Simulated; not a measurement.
# S4GeBrCu2, revPBE0: a self-consistent calculation at fixed positions

Program: an electronic-structure code (development build), plane waves with its own PAW datasets. The cell is a known structure type with other elements put in, at an estimated volume. It was generated, and needn't be a real material.

## Input

Lengths are in Å, energies in eV and positions fractional. Keys for the starting density, mixing and convergence are left out.

```yaml
crystal:
  lattice:
    - [0.0, 5.561505, 0.0]
    - [5.561505, 0.0, 0.0]
    - [2.780752, 2.780752, -5.342432]
  atoms:
    - { symbol: S, position: [0.4, 0.4, 0.7358] }
    - { symbol: S, position: [0.6, 0.1358, 0.2642] }
    - { symbol: S, position: [0.8642, 0.8642, 0.7358] }
    - { symbol: S, position: [0.1358, 0.6, 0.2642] }
    - { symbol: Ge, position: [0.5, 0.5, 0.0] }
    - { symbol: Br, position: [0.0, 0.0, 0.0] }
    - { symbol: Cu, position: [0.75, 0.25, 0.5] }
    - { symbol: Cu, position: [0.25, 0.75, 0.5] }
kpoints:
  mp_grid: { grid: [2, 2, 2], shift: [0, 0, 0] }
magnetization:
  spin_polarized: false
scf:
  occupations: { method: fermi_dirac, width: 0.0172 }
hamiltonian:
  pseudopotentials: { kind: paw }
  xc: revpbe0
basis:
  ecutwfc: 420
```

## Result

The hybrid ran on the mesh above. Its free energy and density were then corrected to a 4×4×4 mesh, by adding the change that a revPBE run showed between the two meshes.

- Free energy: -23958.0991 eV per cell, -2994.7624 eV per atom (its zero depends on the PAW datasets)
- Valence electrons: 83
- k-points at the start of the run: 4
- Spin: not polarised

Electrons near each atom are the smooth valence density's integral over a sphere (radii in Å: S 1.32, Ge 1.40, Br 1.40, Cu 1.40). The spheres may overlap, only waves up to 11 Å⁻¹ are summed, and the values aren't ionic charges.

| Atom | Electrons |
|---|---|
| S 1 | 5.34 |
| S 2 | 5.34 |
| S 3 | 5.34 |
| S 4 | 5.34 |
| Ge 5 | 13.07 |
| Br 6 | 6.09 |
| Cu 7 | 18.64 |
| Cu 8 | 18.64 |

Long-wave Fourier components of the smooth valence density, as its integral over the cell times exp(-iG·r), in electrons:

| h k l | d, Å | Re | Im |
|---|---|---|---|
| 0 0 1 | 5.342 | -19.0 | 0.00 |
| 0 1 0 | 4.933 | -8.18 | 0.00 |
| 0 1 1 | 4.933 | -8.18 | 0.00 |
| 1 0 0 | 4.933 | -8.18 | 0.00 |
| 1 0 1 | 4.933 | -8.18 | 0.00 |
| 1 -1 0 | 3.933 | -17.1 | 0.00 |
| 1 1 1 | 3.933 | -17.1 | 0.00 |
| 1 -1 1 | 3.167 | 42.8 | 11.1 |
| 1 -1 -1 | 3.167 | 42.8 | -11.1 |
| 1 1 0 | 3.167 | 42.8 | 11.1 |
| 1 1 2 | 3.167 | 42.8 | -11.1 |
| 0 1 2 | 2.999 | -5.77 | 0.00 |
| 0 1 -1 | 2.999 | -5.77 | 0.00 |
| 1 0 2 | 2.999 | -5.77 | 0.00 |

This state isn't known to be the ground state.
